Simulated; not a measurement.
# H2O2CdC2, PBE: a self-consistent calculation at fixed positions

Program: an electronic-structure code (development build), plane waves with its own PAW datasets. The cell is a known structure type with other elements put in, at an estimated volume. It was generated, and needn't be a real material.

## Input

Lengths are in Å, energies in eV and positions fractional. Keys for the starting density, mixing and convergence are left out.

```yaml
crystal:
  lattice:
    - [2.804715, 0.0, 0.0]
    - [-1.402352, 2.428954, 0.0]
    - [0.0, 0.0, 29.493199]
  atoms:
    - { symbol: H, position: [0.66667, 0.33333, 0.38552] }
    - { symbol: O, position: [0.66667, 0.33333, 0.41882] }
    - { symbol: Cd, position: [0.0, 0.0, 0.45953] }
    - { symbol: O, position: [0.33333, 0.66667, 0.49966] }
    - { symbol: H, position: [0.33333, 0.66667, 0.53303] }
    - { symbol: C, position: [0.0, 0.0, 0.61502] }
    - { symbol: C, position: [0.66667, 0.33333, 0.61502] }
kpoints:
  mp_grid: { grid: [7, 7, 1], shift: [0.0, 0.0, 0.5] }
magnetization:
  spin_polarized: false
scf:
  occupations: { method: fermi_dirac }
  lower_state_search: "off"
hamiltonian:
  pseudopotentials: { kind: paw }
  xc: pbe
basis:
  ecutwfc: 420
```

## Result

- Free energy: -9916.9029 eV per cell, -1416.7004 eV per atom (its zero depends on the PAW datasets)
- Energy extrapolated to zero smearing: -9916.8832 eV per cell
- Valence electrons: 42
- k-points at the start of the run: 8
- Spin: not polarised

Electrons near each atom are the smooth valence density's integral over a sphere (radii in Å: H 0.66, O 0.95, Cd 1.40, C 1.06). The spheres may overlap, only waves up to 11 Å⁻¹ are summed, and the values aren't ionic charges.

| Atom | Electrons |
|---|---|
| H 1 | 1.02 |
| O 2 | 6.01 |
| Cd 3 | 19.99 |
| O 4 | 6.03 |
| H 5 | 1.00 |
| C 6 | 3.91 |
| C 7 | 3.91 |

Long-wave Fourier components of the smooth valence density, as its integral over the cell times exp(-iG·r), in electrons:

| h k l | d, Å | Re | Im |
|---|---|---|---|
| 0 0 1 | 29.493 | -38.1 | -3.12 |
| 0 0 2 | 14.747 | 28.2 | 7.47 |
| 0 0 3 | 9.831 | -16.0 | -13.2 |
| 0 0 4 | 7.373 | 5.67 | 18.8 |
| 0 0 5 | 5.899 | 0.20 | -22.2 |
| 0 0 6 | 4.915 | -1.63 | 21.9 |
| 0 0 7 | 4.213 | 0.57 | -17.6 |
| 0 0 8 | 3.687 | 0.53 | 11.1 |
| 0 0 9 | 3.277 | -0.09 | -4.46 |
| 0 0 10 | 2.949 | -2.02 | -0.16 |
| 0 0 11 | 2.681 | 4.75 | 2.04 |
| 0 0 12 | 2.458 | -6.78 | -1.75 |
| 0 1 0 | 2.429 | 8.11 | -1.49 |
| 1 0 0 | 2.429 | 8.11 | 1.49 |

This state isn't known to be the ground state.
